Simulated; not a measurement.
# HoSi2Pt2, PBE: a self-consistent calculation at fixed positions

Program: an electronic-structure code (development build), plane waves with its own PAW datasets. The cell is strained, with displaced atoms. It was generated, and needn't be a real material.

## Input

Lengths are in Å, energies in eV and positions fractional. Keys for the starting density, mixing and convergence are left out.

```yaml
crystal:
  lattice:
    - [0.009415, 4.17633, 0.009686]
    - [4.238415, 0.009415, 0.004482]
    - [2.118602, 2.081392, -5.083674]
  atoms:
    - { symbol: Ho, position: [0.994436, 0.001141, 0.008423] }
    - { symbol: Si, position: [0.40295, 0.371326, 0.244805] }
    - { symbol: Si, position: [0.633802, 0.618516, 0.73888] }
    - { symbol: Pt, position: [0.761682, 0.264953, 0.505897] }
    - { symbol: Pt, position: [0.232171, 0.767082, 0.531429] }
kpoints:
  mp_grid: { grid: [5, 5, 4], shift: [0.0, 0.5, 0.5] }
magnetization:
  spin_polarized: false
scf:
  occupations: { method: fermi_dirac }
  lower_state_search: "off"
hamiltonian:
  pseudopotentials: { kind: paw }
  xc: pbe
basis:
  ecutwfc: 420
```

## Result

- Free energy: -37639.2276 eV per cell, -7527.8455 eV per atom (its zero depends on the PAW datasets)
- Energy extrapolated to zero smearing: -37638.8552 eV per cell
- Valence electrons: 65
- k-points at the start of the run: 50
- Spin: not polarised

Electrons near each atom are the smooth valence density's integral over a sphere (radii in Å: Ho 1.40, Si 1.40, Pt 1.40). The spheres may overlap, only waves up to 11 Å⁻¹ are summed, and the values aren't ionic charges.

| Atom | Electrons |
|---|---|
| Ho 1 | 18.90 |
| Si 2 | 3.58 |
| Si 3 | 3.95 |
| Pt 4 | 17.21 |
| Pt 5 | 17.23 |

Long-wave Fourier components of the smooth valence density, as its integral over the cell times exp(-iG·r), in electrons:

| h k l | d, Å | Re | Im |
|---|---|---|---|
| 0 0 1 | 5.091 | -12.1 | 2.57 |
| 0 1 0 | 3.916 | 13.3 | -0.22 |
| 0 1 1 | 3.910 | 10.9 | -0.67 |
| 1 0 0 | 3.870 | 15.4 | 0.93 |
| 1 0 1 | 3.858 | 13.0 | -0.08 |
| 1 1 1 | 2.982 | -5.62 | 3.90 |
| 1 -1 0 | 2.968 | -5.81 | -2.36 |
| 0 1 -1 | 2.652 | 14.8 | 0.58 |
| 0 1 2 | 2.647 | 16.3 | -2.31 |
| 1 0 -1 | 2.640 | 9.93 | 0.48 |
| 1 0 2 | 2.628 | 12.0 | -0.60 |
| 1 1 0 | 2.578 | 30.5 | -1.19 |
| 1 1 2 | 2.567 | 29.3 | -6.66 |
| 1 -1 -1 | 2.566 | 29.6 | 5.42 |

This state isn't known to be the ground state.
